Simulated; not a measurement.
# Ca, r2SCAN: a self-consistent calculation at fixed positions

Program: an electronic-structure code (development build), plane waves with its own PAW datasets. The cell matches entry 9011034 of the Crystallography Open Database, at 0.934 times its volume per atom.

## Input

Lengths are in Å, energies in eV and positions fractional. Keys for the starting density, mixing and convergence are left out.

```yaml
crystal:
  lattice:
    - [-2.189283, 2.189283, 2.189283]
    - [2.189283, -2.189283, 2.189283]
    - [2.189283, 2.189283, -2.189283]
  atoms:
    - { symbol: Ca, position: [0.0, 0.0, 0.0] }
kpoints:
  mp_grid: { grid: [6, 6, 6], shift: [0.0, 0.0, 0.0] }
magnetization:
  spin_polarized: false
scf:
  occupations: { method: gaussian, width: 0.0413 }
  lower_state_search: "off"
hamiltonian:
  pseudopotentials: { kind: paw }
  xc: r2scan
basis:
  ecutwfc: 500
```

## Result

- Free energy: -1821.6528 eV per cell, -1821.6528 eV per atom (its zero depends on the PAW datasets)
- Energy extrapolated to zero smearing: -1821.6517 eV per cell
- Valence electrons: 10
- k-points at the start of the run: 16
- Spin: not polarised

Electrons near each atom are the smooth valence density's integral over a sphere (radii in Å: Ca 1.40). The spheres may overlap, only waves up to 11 Å⁻¹ are summed, and the values aren't ionic charges.

| Atom | Electrons |
|---|---|
| Ca 1 | 8.30 |

Long-wave Fourier components of the smooth valence density, as its integral over the cell times exp(-iG·r), in electrons:

| h k l | d, Å | Re | Im |
|---|---|---|---|
| 0 0 1 | 3.096 | 5.64 | 0.00 |
| 0 1 0 | 3.096 | 5.64 | 0.00 |
| 0 1 -1 | 3.096 | 5.64 | 0.00 |
| 1 0 0 | 3.096 | 5.64 | 0.00 |
| 1 0 -1 | 3.096 | 5.64 | 0.00 |
| 1 -1 0 | 3.096 | 5.64 | 0.00 |
| 1 -1 -1 | 2.189 | 4.13 | 0.00 |
| 1 1 -1 | 2.189 | 4.13 | 0.00 |
| 1 -1 1 | 2.189 | 4.13 | 0.00 |
| 0 2 -1 | 1.788 | 3.00 | 0.00 |
| 1 0 -2 | 1.788 | 3.00 | 0.00 |
| 1 1 0 | 1.788 | 3.00 | 0.00 |
| 1 1 -2 | 1.788 | 3.00 | 0.00 |
| 1 -2 0 | 1.788 | 3.00 | 0.00 |

This state isn't known to be the ground state.
